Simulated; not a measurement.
# Ca2Ir2O6, PBE: a self-consistent calculation at fixed positions

Program: an electronic-structure code (development build), plane waves with its own PAW datasets. The cell is strained, with displaced atoms. It was generated, and needn't be a real material.

## Input

Lengths are in Å, energies in eV and positions fractional. Keys for the starting density, mixing and convergence are left out.

```yaml
crystal:
  lattice:
    - [3.198405, 0.019278, -0.06361]
    - [1.568902, -4.899002, -0.141001]
    - [0.147766, -0.161383, -7.222119]
  atoms:
    - { symbol: Ca, position: [0.252628, 0.509704, 0.751119] }
    - { symbol: Ca, position: [0.704104, 0.49727, 0.237352] }
    - { symbol: Ir, position: [0.002175, 0.996816, 0.995426] }
    - { symbol: Ir, position: [0.026344, 0.00175, 0.495225] }
    - { symbol: O, position: [0.938106, 0.150254, 0.755157] }
    - { symbol: O, position: [0.066329, 0.836506, 0.254155] }
    - { symbol: O, position: [0.622577, 0.741391, 0.94206] }
    - { symbol: O, position: [0.366057, 0.246469, 0.447637] }
    - { symbol: O, position: [0.327538, 0.257404, 0.055949] }
    - { symbol: O, position: [0.659651, 0.739317, 0.554181] }
kpoints:
  mp_grid: { grid: [6, 4, 3], shift: [0.5, 0.5, 0.5] }
magnetization:
  spin_polarized: false
scf:
  occupations: { method: fermi_dirac }
  lower_state_search: "off"
hamiltonian:
  pseudopotentials: { kind: paw }
  xc: pbe
basis:
  ecutwfc: 420
```

## Result

- Free energy: -30910.3212 eV per cell, -3091.0321 eV per atom (its zero depends on the PAW datasets)
- Energy extrapolated to zero smearing: -30910.2268 eV per cell
- Valence electrons: 90
- k-points at the start of the run: 36
- Spin: not polarised

Electrons near each atom are the smooth valence density's integral over a sphere (radii in Å: Ca 1.40, Ir 1.40, O 0.95). The spheres may overlap, only waves up to 11 Å⁻¹ are summed, and the values aren't ionic charges.

| Atom | Electrons |
|---|---|
| Ca 1 | 8.65 |
| Ca 2 | 8.68 |
| Ir 3 | 16.49 |
| Ir 4 | 16.43 |
| O 5 | 5.79 |
| O 6 | 5.76 |
| O 7 | 5.69 |
| O 8 | 5.72 |
| O 9 | 5.68 |
| O 10 | 5.68 |

Long-wave Fourier components of the smooth valence density, as its integral over the cell times exp(-iG·r), in electrons:

| h k l | d, Å | Re | Im |
|---|---|---|---|
| 0 0 1 | 7.212 | 0.70 | 0.13 |
| 0 1 0 | 4.905 | 16.8 | 0.73 |
| 0 1 1 | 4.143 | 0.12 | 0.27 |
| 0 1 -1 | 3.974 | -1.79 | -0.06 |
| 0 0 2 | 3.606 | 15.1 | 0.96 |
| 1 0 0 | 3.051 | 15.5 | -2.52 |
| 1 1 0 | 3.027 | 15.4 | -2.08 |
| 0 1 2 | 2.970 | 24.7 | 1.93 |
| 0 1 -2 | 2.845 | 24.2 | -2.84 |
| 1 1 1 | 2.845 | -1.61 | -0.94 |
| 1 0 1 | 2.836 | 2.61 | 1.92 |
| 1 0 -1 | 2.785 | -2.26 | -0.50 |
| 1 1 -1 | 2.740 | 2.52 | 0.83 |
| 0 2 0 | 2.452 | 6.61 | -1.26 |

This state isn't known to be the ground state.
